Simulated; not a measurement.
# NaAu2P2, PBE: a self-consistent calculation at fixed positions

Program: an electronic-structure code (development build), plane waves with its own PAW datasets. The cell is a known structure type with other elements put in, then strained and with its atoms displaced. It was generated, and needn't be a real material.

## Input

Lengths are in Å, energies in eV and positions fractional. Keys for the starting density, mixing and convergence are left out.

```yaml
crystal:
  lattice:
    - [-0.100676, 4.013001, 0.06833]
    - [3.734969, -0.100676, -0.10635]
    - [1.994935, 1.841934, -6.254202]
  atoms:
    - { symbol: Na, position: [0.955397, 0.035642, 0.997421] }
    - { symbol: Au, position: [0.761936, 0.25708, 0.506879] }
    - { symbol: Au, position: [0.24191, 0.705698, 0.513966] }
    - { symbol: P, position: [0.38884, 0.386399, 0.274469] }
    - { symbol: P, position: [0.622718, 0.620789, 0.740256] }
kpoints:
  mp_grid: { grid: [5, 5, 3], shift: [0.0, 0.0, 0.5] }
magnetization:
  spin_polarized: false
scf:
  occupations: { method: fermi_dirac }
  lower_state_search: "off"
hamiltonian:
  pseudopotentials: { kind: paw }
  xc: pbe
basis:
  ecutwfc: 420
```

## Result

- Free energy: -29294.8314 eV per cell, -5858.9663 eV per atom (its zero depends on the PAW datasets)
- Energy extrapolated to zero smearing: -29294.7903 eV per cell
- Valence electrons: 57
- k-points at the start of the run: 38
- Spin: not polarised

Electrons near each atom are the smooth valence density's integral over a sphere (radii in Å: Na 1.40, Au 1.40, P 1.39). The spheres may overlap, only waves up to 11 Å⁻¹ are summed, and the values aren't ionic charges.

| Atom | Electrons |
|---|---|
| Na 1 | 8.23 |
| Au 2 | 18.33 |
| Au 3 | 18.33 |
| P 4 | 4.79 |
| P 5 | 4.83 |

Long-wave Fourier components of the smooth valence density, as its integral over the cell times exp(-iG·r), in electrons:

| h k l | d, Å | Re | Im |
|---|---|---|---|
| 0 0 1 | 6.225 | -26.1 | 2.37 |
| 1 0 0 | 3.852 | 4.69 | 2.14 |
| 1 0 1 | 3.778 | 2.66 | 2.47 |
| 0 1 1 | 3.626 | 7.76 | -1.09 |
| 0 1 0 | 3.517 | -0.91 | -2.00 |
| 0 0 2 | 3.112 | 26.8 | -2.57 |
| 1 0 -1 | 2.932 | 6.80 | 1.65 |
| 0 1 2 | 2.853 | 6.38 | -1.51 |
| 1 0 2 | 2.836 | 9.14 | 1.61 |
| 1 -1 0 | 2.800 | -13.0 | 5.90 |
| 0 1 -1 | 2.699 | 11.8 | -0.76 |
| 1 1 1 | 2.663 | -11.6 | -0.62 |
| 1 -1 -1 | 2.618 | 25.6 | 1.62 |
| 1 -1 1 | 2.494 | 23.9 | -0.68 |

This state isn't known to be the ground state.
